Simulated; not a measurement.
# Na2Mn2Ho, PBE +U: a self-consistent calculation at fixed positions

Program: an electronic-structure code (development build), plane waves with its own PAW datasets. The cell is a known structure type with other elements put in, at an estimated volume. It was generated, and needn't be a real material.

## Input

Lengths are in Å, energies in eV and positions fractional. Keys for the starting density, mixing and convergence are left out.

```yaml
crystal:
  lattice:
    - [0.0, 4.0882854, 0.0]
    - [4.0882854, 0.0, 0.0]
    - [2.0441427, 2.0441427, -5.44740009]
  atoms:
    - { symbol: Na, position: [0.375, 0.375, 0.25], spin: 0.0 }
    - { symbol: Na, position: [0.625, 0.625, 0.75], spin: 0.0 }
    - { symbol: Mn, position: [0.75, 0.25, 0.5], spin: 4.5 }
    - { symbol: Mn, position: [0.25, 0.75, 0.5], spin: -4.5 }
    - { symbol: Ho, position: [0.0, 0.0, 0.0], spin: 4.0 }
kpoints:
  mp_grid: { grid: [5, 5, 4], shift: [0.5, 0.5, 0.5] }
magnetization:
  spin_polarized: true
scf:
  occupations: { method: fermi_dirac }
hamiltonian:
  pseudopotentials: { kind: paw }
  xc: pbe
  hubbard:
    projectors: all-electron-ortho-atomic
    sites:
      - { species: Ho, l: f, u_eff: 6.29 }
      - { species: Mn, l: d, u_eff: 4.42 }
basis:
  ecutwfc: 420
```

## Result

- Free energy: -22080.1478 eV per cell, -4416.0296 eV per atom (its zero depends on the PAW datasets)
- Energy extrapolated to zero smearing: -22080.0920 eV per cell
- Valence electrons: 69
- k-points at the start of the run: 30
- Spin: collinear
- Total spin moment of the cell: about 4.9 μB

Electrons near each atom are the smooth valence density's integral over a sphere (radii in Å: Na 1.40, Mn 1.40, Ho 1.40). The spheres may overlap, only waves up to 11 Å⁻¹ are summed, and the values aren't ionic charges. The spin moments are the program's own, from other spheres that don't overlap.

| Atom | Electrons | Spin moment, μB |
|---|---|---|
| Na 1 | 8.89 | 0.02 |
| Na 2 | 8.89 | 0.02 |
| Mn 3 | 14.25 | 3.71 |
| Mn 4 | 14.12 | -4.09 |
| Ho 5 | 18.74 | 4.40 |

Long-wave Fourier components of the smooth valence density, as its integral over the cell times exp(-iG·r), in electrons:

| h k l | d, Å | Re | Im |
|---|---|---|---|
| 0 0 1 | 5.447 | -8.62 | 0.00 |
| 0 1 0 | 3.828 | 5.21 | -0.03 |
| 0 1 1 | 3.828 | 5.21 | 0.03 |
| 1 0 0 | 3.828 | 5.21 | 0.03 |
| 1 0 1 | 3.828 | 5.21 | -0.03 |
| 1 1 1 | 2.891 | 5.80 | 0.00 |
| 1 -1 0 | 2.891 | 5.80 | 0.00 |
| 0 0 2 | 2.724 | 19.2 | 0.00 |
| 0 1 2 | 2.715 | 21.3 | -0.19 |
| 0 1 -1 | 2.715 | 21.3 | 0.20 |
| 1 0 2 | 2.715 | 21.3 | 0.19 |
| 1 0 -1 | 2.715 | 21.3 | -0.20 |
| 1 1 0 | 2.554 | 30.3 | 0.00 |
| 1 1 2 | 2.554 | 30.3 | 0.00 |

A later search on this cell and these settings reached a lower state, so the state above isn't the ground state. An open f shell has many self-consistent states, and a run often ends in a higher one.
